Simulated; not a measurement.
# Ba2FeHoO6, r2SCAN: a self-consistent calculation at fixed positions

Program: an electronic-structure code (development build), plane waves with its own PAW datasets. The cell is disordered. It was generated, and needn't be a real material.

## Input

Lengths are in Å, energies in eV and positions fractional. Keys for the starting density, mixing and convergence are left out.

```yaml
crystal:
  lattice:
    - [5.817405, 0.19257, 0.124116]
    - [0.549155, 5.345204, -0.408598]
    - [0.083524, -0.043807, 4.910654]
  atoms:
    - { symbol: Ba, position: [0.179946, 0.826816, 0.958955] }
    - { symbol: Ba, position: [0.615411, 0.152851, 0.868923] }
    - { symbol: Fe, position: [0.038232, 0.31544, 0.674314] }
    - { symbol: Ho, position: [0.703306, 0.663737, 0.217009] }
    - { symbol: O, position: [0.922279, 0.679985, 0.608142] }
    - { symbol: O, position: [0.919966, 0.174172, 0.290837] }
    - { symbol: O, position: [0.324346, 0.008748, 0.481107] }
    - { symbol: O, position: [0.6164, 0.568701, 0.670767] }
    - { symbol: O, position: [0.294358, 0.309166, 0.382067] }
    - { symbol: O, position: [0.060157, 0.898198, 0.465652] }
kpoints:
  mp_grid: { grid: [3, 4, 4], shift: [0.0, 0.5, 0.0] }
magnetization:
  spin_polarized: false
scf:
  occupations: { method: fermi_dirac, width: 0.1029 }
  lower_state_search: standard
hamiltonian:
  pseudopotentials: { kind: paw }
  xc: r2scan
basis:
  ecutwfc: 500
```

## Result

- Free energy: -31143.5698 eV per cell, -3114.3570 eV per atom (its zero depends on the PAW datasets)
- Energy extrapolated to zero smearing: -31143.2973 eV per cell
- Valence electrons: 93
- k-points at the start of the run: 24
- Spin: not polarised

Electrons near each atom are the smooth valence density's integral over a sphere (radii in Å: Ba 1.40, Fe 1.40, Ho 1.40, O 0.95). The spheres may overlap, only waves up to 11 Å⁻¹ are summed, and the values aren't ionic charges.

| Atom | Electrons |
|---|---|
| Ba 1 | 7.53 |
| Ba 2 | 7.47 |
| Fe 3 | 15.56 |
| Ho 4 | 18.92 |
| O 5 | 5.61 |
| O 6 | 5.52 |
| O 7 | 5.52 |
| O 8 | 5.57 |
| O 9 | 5.46 |
| O 10 | 5.54 |

Long-wave Fourier components of the smooth valence density, as its integral over the cell times exp(-iG·r), in electrons:

| h k l | d, Å | Re | Im |
|---|---|---|---|
| 1 0 0 | 5.763 | 13.2 | 8.89 |
| 0 1 0 | 5.320 | -4.89 | 2.76 |
| 0 0 1 | 4.889 | -15.2 | -0.72 |
| 1 1 0 | 4.206 | -12.1 | -22.1 |
| 1 0 1 | 3.823 | -1.12 | 16.5 |
| 0 1 -1 | 3.770 | -12.7 | 8.88 |
| 1 -1 0 | 3.667 | 15.6 | -5.67 |
| 1 0 -1 | 3.640 | -20.2 | -0.49 |
| 0 1 1 | 3.450 | 13.1 | 4.35 |
| 1 1 -1 | 3.243 | 10.5 | 4.09 |
| 1 1 1 | 3.136 | 3.40 | 7.11 |
| 1 -1 1 | 3.074 | -11.4 | -15.9 |
| 2 0 0 | 2.881 | -0.60 | -12.4 |
| 1 -1 -1 | 2.811 | -1.14 | 17.1 |

This state isn't known to be the ground state.
